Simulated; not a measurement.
# Cs2Se2Tl2Cl2, r2SCAN: a self-consistent calculation at fixed positions

Program: an electronic-structure code (development build), plane waves with its own PAW datasets. The cell is a known structure type with other elements put in, at an estimated volume. It was generated, and needn't be a real material.

## Input

Lengths are in Å, energies in eV and positions fractional. Keys for the starting density, mixing and convergence are left out.

```yaml
crystal:
  lattice:
    - [4.71457, 0.0, 0.0]
    - [2.357285, -7.641708, 0.0]
    - [0.0, 0.0, -7.454017]
  atoms:
    - { symbol: Cs, position: [0.39647, 0.20706, 0.25] }
    - { symbol: Cs, position: [0.60353, 0.79294, 0.75] }
    - { symbol: Se, position: [0.29755, 0.4049, 0.75] }
    - { symbol: Se, position: [0.70245, 0.5951, 0.25] }
    - { symbol: Tl, position: [0.88317, 0.23366, 0.75] }
    - { symbol: Tl, position: [0.11683, 0.76634, 0.25] }
    - { symbol: Cl, position: [0.0, 0.0, 0.5] }
    - { symbol: Cl, position: [0.0, 0.0, 0.0] }
kpoints:
  mp_grid: { grid: [4, 3, 3], shift: [0.0, 0.0, 0.0] }
magnetization:
  spin_polarized: false
scf:
  occupations: { method: fermi_dirac }
  lower_state_search: "off"
hamiltonian:
  pseudopotentials: { kind: paw }
  xc: r2scan
basis:
  ecutwfc: 500
```

## Result

- Free energy: -47420.3984 eV per cell, -5927.5498 eV per atom (its zero depends on the PAW datasets)
- Energy extrapolated to zero smearing: -47420.3569 eV per cell
- Valence electrons: 90
- k-points at the start of the run: 14
- Spin: not polarised

Electrons near each atom are the smooth valence density's integral over a sphere (radii in Å: Cs 1.40, Se 1.40, Tl 1.40, Cl 1.28). The spheres may overlap, only waves up to 11 Å⁻¹ are summed, and the values aren't ionic charges.

| Atom | Electrons |
|---|---|
| Cs 1 | 6.69 |
| Cs 2 | 6.69 |
| Se 3 | 14.96 |
| Se 4 | 14.96 |
| Tl 5 | 11.34 |
| Tl 6 | 11.34 |
| Cl 7 | 6.30 |
| Cl 8 | 6.30 |

Long-wave Fourier components of the smooth valence density, as its integral over the cell times exp(-iG·r), in electrons:

| h k l | d, Å | Re | Im |
|---|---|---|---|
| 0 1 0 | 7.642 | -6.08 | 0.00 |
| 0 1 1 | 5.336 | 24.7 | 0.00 |
| 0 1 -1 | 5.336 | -24.7 | 0.00 |
| 1 0 0 | 4.505 | 8.15 | 0.00 |
| 1 1 0 | 4.505 | 8.15 | 0.00 |
| 1 0 1 | 3.856 | 7.17 | 0.00 |
| 1 0 -1 | 3.856 | -7.17 | 0.00 |
| 1 1 1 | 3.856 | -7.17 | 0.00 |
| 1 1 -1 | 3.856 | 7.17 | 0.00 |
| 0 2 0 | 3.821 | -5.87 | 0.00 |
| 0 0 2 | 3.727 | -40.8 | 0.00 |
| 1 2 0 | 3.460 | 20.6 | 0.00 |
| 1 -1 0 | 3.460 | 20.6 | 0.00 |
| 0 2 1 | 3.400 | -22.6 | 0.00 |

This state isn't known to be the ground state.
